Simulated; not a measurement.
# Cr4As4, PBE: a self-consistent calculation at fixed positions

Program: an electronic-structure code (development build), plane waves with its own PAW datasets. The cell is a known structure type with other elements put in, at an estimated volume. It was generated, and needn't be a real material.

## Input

Lengths are in Å, energies in eV and positions fractional. Keys for the starting density, mixing and convergence are left out.

```yaml
crystal:
  lattice:
    - [5.639976, 0.0, 0.0]
    - [0.0, 3.592725, 0.0]
    - [0.0, 0.0, 6.021327]
  atoms:
    - { symbol: Cr, position: [0.05, 0.25, 0.21], spin: 3.0 }
    - { symbol: Cr, position: [0.45, 0.75, 0.71], spin: 3.0 }
    - { symbol: Cr, position: [0.55, 0.25, 0.29], spin: -3.0 }
    - { symbol: Cr, position: [0.95, 0.75, 0.79], spin: -3.0 }
    - { symbol: As, position: [0.21, 0.25, 0.58] }
    - { symbol: As, position: [0.29, 0.75, 0.08] }
    - { symbol: As, position: [0.71, 0.25, 0.92] }
    - { symbol: As, position: [0.79, 0.75, 0.42] }
kpoints:
  mp_grid: { grid: [3, 5, 3], shift: [0.5, 0.5, 0.0] }
magnetization:
  spin_polarized: true
scf:
  occupations: { method: fermi_dirac, width: 0.0397 }
hamiltonian:
  pseudopotentials: { kind: paw }
  xc: pbe
basis:
  ecutwfc: 420
```

## Result

- Free energy: -32936.1612 eV per cell, -4117.0202 eV per atom (its zero depends on the PAW datasets)
- Energy extrapolated to zero smearing: -32936.1571 eV per cell
- Valence electrons: 116
- k-points at the start of the run: 12
- Spin: collinear
- Total spin moment of the cell: about 0.0 μB

Electrons near each atom are the smooth valence density's integral over a sphere (radii in Å: Cr 1.40, As 1.40). The spheres may overlap, only waves up to 11 Å⁻¹ are summed, and the values aren't ionic charges. The spin moments are the program's own, from other spheres that don't overlap.

| Atom | Electrons | Spin moment, μB |
|---|---|---|
| Cr 1 | 13.62 | 2.10 |
| Cr 2 | 13.62 | 2.10 |
| Cr 3 | 13.62 | -2.10 |
| Cr 4 | 13.62 | -2.10 |
| As 5 | 14.45 | -0.03 |
| As 6 | 14.45 | -0.03 |
| As 7 | 14.45 | 0.03 |
| As 8 | 14.45 | 0.03 |

Long-wave Fourier components of the smooth valence density, as its integral over the cell times exp(-iG·r), in electrons:

| h k l | d, Å | Re | Im |
|---|---|---|---|
| 1 0 1 | 4.116 | 0.12 | 0.00 |
| 1 0 -1 | 4.116 | 0.12 | 0.00 |
| 0 1 1 | 3.085 | -17.3 | 0.00 |
| 0 1 -1 | 3.085 | 17.3 | 0.00 |
| 0 0 2 | 3.011 | -11.4 | 0.00 |
| 2 0 0 | 2.820 | -4.93 | 0.00 |
| 1 1 1 | 2.707 | 29.1 | 0.00 |
| 1 1 -1 | 2.707 | 29.1 | 0.00 |
| 1 -1 1 | 2.707 | -29.1 | 0.00 |
| 1 -1 -1 | 2.707 | -29.1 | 0.00 |
| 1 0 2 | 2.656 | -35.3 | 0.00 |
| 1 0 -2 | 2.656 | 35.3 | 0.00 |
| 2 0 1 | 2.554 | -10.8 | 0.00 |
| 2 0 -1 | 2.554 | 10.8 | 0.00 |

This state isn't known to be the ground state.
